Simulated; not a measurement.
# Ni10Dy2, r2SCAN: a self-consistent calculation at fixed positions

Program: an electronic-structure code (development build), plane waves with its own PAW datasets. The cell is a known structure type with other elements put in, at an estimated volume. It was generated, and needn't be a real material.

## Input

Lengths are in Å, energies in eV and positions fractional. Keys for the starting density, mixing and convergence are left out.

```yaml
crystal:
  lattice:
    - [0.0, 8.44882951, 0.0]
    - [-2.43896982, 4.22441475, 3.91573097]
    - [2.43896982, 4.22441475, 3.91573097]
  atoms:
    - { symbol: Ni, position: [0.25, 0.25, 0.25] }
    - { symbol: Ni, position: [0.75, 0.75, 0.75] }
    - { symbol: Ni, position: [0.0, 0.0, 0.5] }
    - { symbol: Ni, position: [0.5, 0.5, 0.0] }
    - { symbol: Ni, position: [0.0, 0.5, 0.0] }
    - { symbol: Ni, position: [0.5, 0.0, 0.5] }
    - { symbol: Ni, position: [0.33335, 5.0e-05, 0.99995] }
    - { symbol: Ni, position: [0.83335, 0.50005, 0.49995] }
    - { symbol: Ni, position: [0.16665, 0.50005, 0.49995] }
    - { symbol: Ni, position: [0.66665, 5.0e-05, 0.99995] }
    - { symbol: Dy, position: [0.0, 0.0, 0.0] }
    - { symbol: Dy, position: [0.5, 0.5, 0.5] }
kpoints:
  mp_grid: { grid: [3, 4, 4], shift: [0.5, 0.5, 0.5] }
magnetization:
  spin_polarized: true
scf:
  occupations: { method: fermi_dirac }
hamiltonian:
  pseudopotentials: { kind: paw }
  xc: r2scan
basis:
  ecutwfc: 500
```

## Result

- Free energy: -79692.7305 eV per cell, -6641.0609 eV per atom (its zero depends on the PAW datasets)
- Energy extrapolated to zero smearing: -79692.5505 eV per cell
- Valence electrons: 220
- k-points at the start of the run: 24 (the crystal's symmetry wasn't imposed)
- Spin: collinear

Electrons near each atom are the smooth valence density's integral over a sphere (radii in Å: Ni 1.38, Dy 1.40). The spheres may overlap, only waves up to 11 Å⁻¹ are summed, and the values aren't ionic charges. The spin moments are the program's own, from other spheres that don't overlap.

| Atom | Electrons | Spin moment, μB |
|---|---|---|
| Ni 1 | 17.98 | 0.52 |
| Ni 2 | 17.98 | 0.52 |
| Ni 3 | 17.98 | 0.52 |
| Ni 4 | 17.98 | 0.53 |
| Ni 5 | 17.98 | 0.52 |
| Ni 6 | 17.98 | 0.52 |
| Ni 7 | 17.98 | 0.41 |
| Ni 8 | 17.98 | 0.41 |
| Ni 9 | 17.98 | 0.41 |
| Ni 10 | 17.98 | 0.41 |
| Dy 11 | 17.85 | -5.01 |
| Dy 12 | 17.85 | -5.01 |

Long-wave Fourier components of the smooth valence density, as its integral over the cell times exp(-iG·r), in electrons:

| h k l | d, Å | Re | Im |
|---|---|---|---|
| 1 0 1 | 4.224 | -31.5 | -0.01 |
| 1 1 0 | 4.224 | -31.5 | 0.01 |
| 2 1 1 | 4.224 | -31.5 | 0.00 |
| 0 1 1 | 3.916 | -0.68 | 0.00 |
| 1 0 -1 | 2.872 | 24.2 | 0.01 |
| 1 -1 0 | 2.872 | 24.2 | -0.01 |
| 1 1 2 | 2.872 | 24.2 | -0.01 |
| 1 2 1 | 2.872 | 24.2 | 0.01 |
| 2 0 0 | 2.872 | 24.2 | 0.00 |
| 2 2 2 | 2.872 | 24.2 | 0.00 |
| 0 1 -1 | 2.439 | 45.2 | -0.03 |
| 3 1 2 | 2.439 | 45.2 | 0.02 |
| 3 2 1 | 2.439 | 45.2 | -0.02 |
| 2 0 2 | 2.112 | 61.8 | -0.01 |

This state isn't known to be the ground state. An open f shell has many self-consistent states, and a run often ends in a higher one.
